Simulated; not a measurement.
# Pu2, PBE: a self-consistent calculation at fixed positions

Program: an electronic-structure code (development build), plane waves with its own PAW datasets. The cell matches entry 1537897 of the Crystallography Open Database, at 1.047 times its volume per atom.

## Input

Lengths are in Å, energies in eV and positions fractional. Keys for the starting density, mixing and convergence are left out.

```yaml
crystal:
  lattice:
    - [2.35291894, 2.35291894, 4.70583788]
    - [-2.35291894, 2.35291894, 0.0]
    - [2.35291894, 2.35291894, 0.0]
  atoms:
    - { symbol: Pu, position: [0.0, 0.0, 0.0], spin: 5.0 }
    - { symbol: Pu, position: [0.5, 0.5, 0.0], spin: -5.0 }
kpoints:
  mp_grid: { grid: [4, 5, 7], shift: [0.5, 0.0, 0.5] }
magnetization:
  spin_polarized: true
scf:
  occupations: { method: fermi_dirac }
hamiltonian:
  pseudopotentials: { kind: paw }
  xc: pbe
basis:
  ecutwfc: 420
```

## Result

- Free energy: -30143.4803 eV per cell, -15071.7402 eV per atom (its zero depends on the PAW datasets)
- Energy extrapolated to zero smearing: -30143.3360 eV per cell
- Valence electrons: 32
- k-points at the start of the run: 42
- Spin: collinear
- Total spin moment of the cell: about 0.0 μB

Electrons near each atom are the smooth valence density's integral over a sphere (radii in Å: Pu 1.40). The spheres may overlap, only waves up to 11 Å⁻¹ are summed, and the values aren't ionic charges. The spin moments are the program's own, from other spheres that don't overlap.

| Atom | Electrons | Spin moment, μB |
|---|---|---|
| Pu 1 | 13.46 | 4.92 |
| Pu 2 | 13.46 | -4.92 |

Long-wave Fourier components of the smooth valence density, as the integral over the cell of the density times exp(-iG·r), in electrons:

| h k l | d, Å | Re | Im |
|---|---|---|---|
| 0 0 1 | 2.717 | 12.9 | 0.00 |
| 1 1 0 | 2.717 | 12.9 | 0.00 |
| 1 -1 0 | 2.717 | 12.9 | 0.00 |
| 2 0 1 | 2.717 | 12.9 | 0.00 |
| 1 1 1 | 2.353 | 10.0 | 0.00 |
| 1 -1 1 | 2.353 | 10.0 | 0.00 |
| 2 0 0 | 2.353 | 10.0 | 0.00 |
| 0 2 0 | 1.664 | 3.87 | 0.00 |
| 1 1 -1 | 1.664 | 3.84 | 0.00 |
| 1 -1 -1 | 1.664 | 3.84 | 0.00 |
| 2 0 2 | 1.664 | 3.86 | 0.00 |
| 3 1 1 | 1.664 | 3.84 | 0.00 |
| 3 -1 1 | 1.664 | 3.84 | 0.00 |
| 2 0 -1 | 1.419 | 1.53 | 0.00 |

This state isn't known to be the ground state. An open f shell has many self-consistent states, and a run often ends in a higher one.
